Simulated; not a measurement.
# Pt2Cu2As2S4P, a composed functional: a self-consistent calculation at fixed positions

Program: an electronic-structure code (development build), plane waves with its own PAW datasets. The cell is a crystal's, with a point defect. It was generated, and needn't be a real material.

## Input

Lengths are in Å, energies in eV and positions fractional. Keys for the starting density, mixing and convergence are left out.

```yaml
crystal:
  lattice:
    - [-5.99902, -0.014945, 0.003276]
    - [-0.002102, 0.009379, 3.857039]
    - [0.019221, 8.178903, 1.948341]
  atoms:
    - { symbol: Pt, position: [0.749294, 0.934101, 0.370065] }
    - { symbol: Pt, position: [0.261605, 0.245538, 0.646011] }
    - { symbol: Cu, position: [0.740235, 0.535479, 0.925421] }
    - { symbol: Cu, position: [0.208163, 0.500908, 0.114032] }
    - { symbol: As, position: [0.170227, 0.790377, 0.486036] }
    - { symbol: As, position: [0.631371, 0.252072, 0.54217] }
    - { symbol: S, position: [0.354201, 0.638906, 0.824982] }
    - { symbol: S, position: [0.826667, 0.502688, 0.147954] }
    - { symbol: S, position: [0.362279, 0.954024, 0.229226] }
    - { symbol: S, position: [0.833325, 0.137018, 0.759093] }
    - { symbol: P, position: [0.446609, 0.073458, 0.922239] }
kpoints:
  mp_grid: { grid: [3, 5, 3], shift: [0.0, 0.5, 0.0] }
magnetization:
  spin_polarized: false
scf:
  occupations: { method: fermi_dirac, width: 0.1066 }
  lower_state_search: "off"
hamiltonian:
  pseudopotentials: { kind: paw }
  xc:
    exchange: { pbe: { weight: 1.0, kappa: 1.039, mu: 0.1282 } }
    correlation: pbe
total_charge: -1
basis:
  ecutwfc: 420
```

## Result

- Free energy: -51811.9437 eV per cell, -4710.1767 eV per atom (its zero depends on the PAW datasets)
- Energy extrapolated to zero smearing: -51811.8528 eV per cell
- Valence electrons: 134
- k-points at the start of the run: 23
- Spin: not polarised

Electrons near each atom are the smooth valence density's integral over a sphere (radii in Å: Pt 1.40, Cu 1.40, As 1.40, S 1.32, P 1.39). The spheres may overlap, only waves up to 11 Å⁻¹ are summed, and the values aren't ionic charges.

| Atom | Electrons |
|---|---|
| Pt 1 | 17.09 |
| Pt 2 | 17.47 |
| Cu 3 | 19.23 |
| Cu 4 | 18.71 |
| As 5 | 14.35 |
| As 6 | 14.69 |
| S 7 | 5.84 |
| S 8 | 5.72 |
| S 9 | 5.42 |
| S 10 | 5.52 |
| P 11 | 4.97 |

Long-wave Fourier components of the smooth valence density, as its integral over the cell times exp(-iG·r), in electrons:

| h k l | d, Å | Re | Im |
|---|---|---|---|
| 0 0 1 | 8.174 | -8.67 | 2.25 |
| 1 0 0 | 5.999 | -5.30 | -1.50 |
| 1 0 -1 | 4.848 | 2.16 | 10.7 |
| 1 0 1 | 4.825 | 2.41 | -4.15 |
| 0 0 2 | 4.087 | 20.2 | -5.36 |
| 0 1 1 | 3.758 | -19.1 | 3.40 |
| 0 1 0 | 3.750 | -14.4 | -4.51 |
| 1 0 -2 | 3.385 | 39.5 | 10.1 |
| 1 0 2 | 3.370 | -41.4 | 3.67 |
| 1 -1 -1 | 3.185 | -14.8 | -6.13 |
| 1 1 1 | 3.185 | 2.81 | -17.0 |
| 1 1 0 | 3.183 | -3.31 | 15.9 |
| 1 -1 0 | 3.177 | -5.46 | -4.85 |
| 0 1 2 | 3.155 | -35.9 | 21.0 |

This state isn't known to be the ground state.
